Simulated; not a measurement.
# Cm2O4, PBE: a self-consistent calculation at fixed positions

Program: an electronic-structure code (development build), plane waves with its own PAW datasets. The cell is strained, with displaced atoms. It was generated, and needn't be a real material.

## Input

Lengths are in Å, energies in eV and positions fractional. Keys for the starting density, mixing and convergence are left out.

```yaml
crystal:
  lattice:
    - [-2.642887, -0.000155, 2.643035]
    - [2.642795, -8.0e-05, 2.642943]
    - [7.5e-05, 5.286094, -0.000236]
  atoms:
    - { symbol: Cm, position: [0.992977, 0.968661, 0.986834] }
    - { symbol: Cm, position: [0.49593, 0.511419, 0.489665] }
    - { symbol: O, position: [0.054674, 0.513179, 0.262516] }
    - { symbol: O, position: [0.528198, 0.032944, 0.761053] }
    - { symbol: O, position: [0.038828, 0.544464, 0.719817] }
    - { symbol: O, position: [0.491371, 0.004107, 0.237675] }
kpoints:
  mp_grid: { grid: [5, 5, 4], shift: [0.5, 0.5, 0.5] }
magnetization:
  spin_polarized: false
scf:
  occupations: { method: fermi_dirac }
  lower_state_search: "off"
hamiltonian:
  pseudopotentials: { kind: paw }
  xc: pbe
basis:
  ecutwfc: 420
```

## Result

- Free energy: -34657.5970 eV per cell, -5776.2662 eV per atom (its zero depends on the PAW datasets)
- Energy extrapolated to zero smearing: -34657.2256 eV per cell
- Valence electrons: 60
- k-points at the start of the run: 50
- Spin: not polarised

Electrons near each atom are the smooth valence density's integral over a sphere (radii in Å: Cm 1.40, O 0.95). The spheres may overlap, only waves up to 11 Å⁻¹ are summed, and the values aren't ionic charges.

| Atom | Electrons |
|---|---|
| Cm 1 | 15.76 |
| Cm 2 | 15.85 |
| O 3 | 5.73 |
| O 4 | 5.71 |
| O 5 | 5.74 |
| O 6 | 5.69 |

Long-wave Fourier components of the smooth valence density, as the integral over the cell of the density times exp(-iG·r), in electrons:

| h k l | d, Å | Re | Im |
|---|---|---|---|
| 0 0 1 | 5.286 | -0.69 | 0.17 |
| 1 0 0 | 3.738 | -0.38 | -2.07 |
| 0 1 0 | 3.738 | -0.07 | 3.76 |
| 1 0 -1 | 3.052 | 19.2 | -0.54 |
| 0 1 -1 | 3.052 | 21.3 | -0.69 |
| 1 0 1 | 3.052 | 16.1 | 2.59 |
| 0 1 1 | 3.052 | 21.0 | 2.41 |
| 0 0 2 | 2.643 | 0.42 | 1.51 |
| 1 1 0 | 2.643 | 1.15 | 6.81 |
| 1 -1 0 | 2.643 | 0.20 | 0.00 |
| 1 1 -1 | 2.364 | 2.09 | 1.09 |
| 1 -1 -1 | 2.364 | -0.65 | -1.89 |
| 1 1 1 | 2.364 | -1.81 | 2.27 |
| 1 -1 1 | 2.364 | 1.42 | -1.81 |

This state isn't known to be the ground state. Spin polarisation was switched off, and a magnetic state may lie much lower.
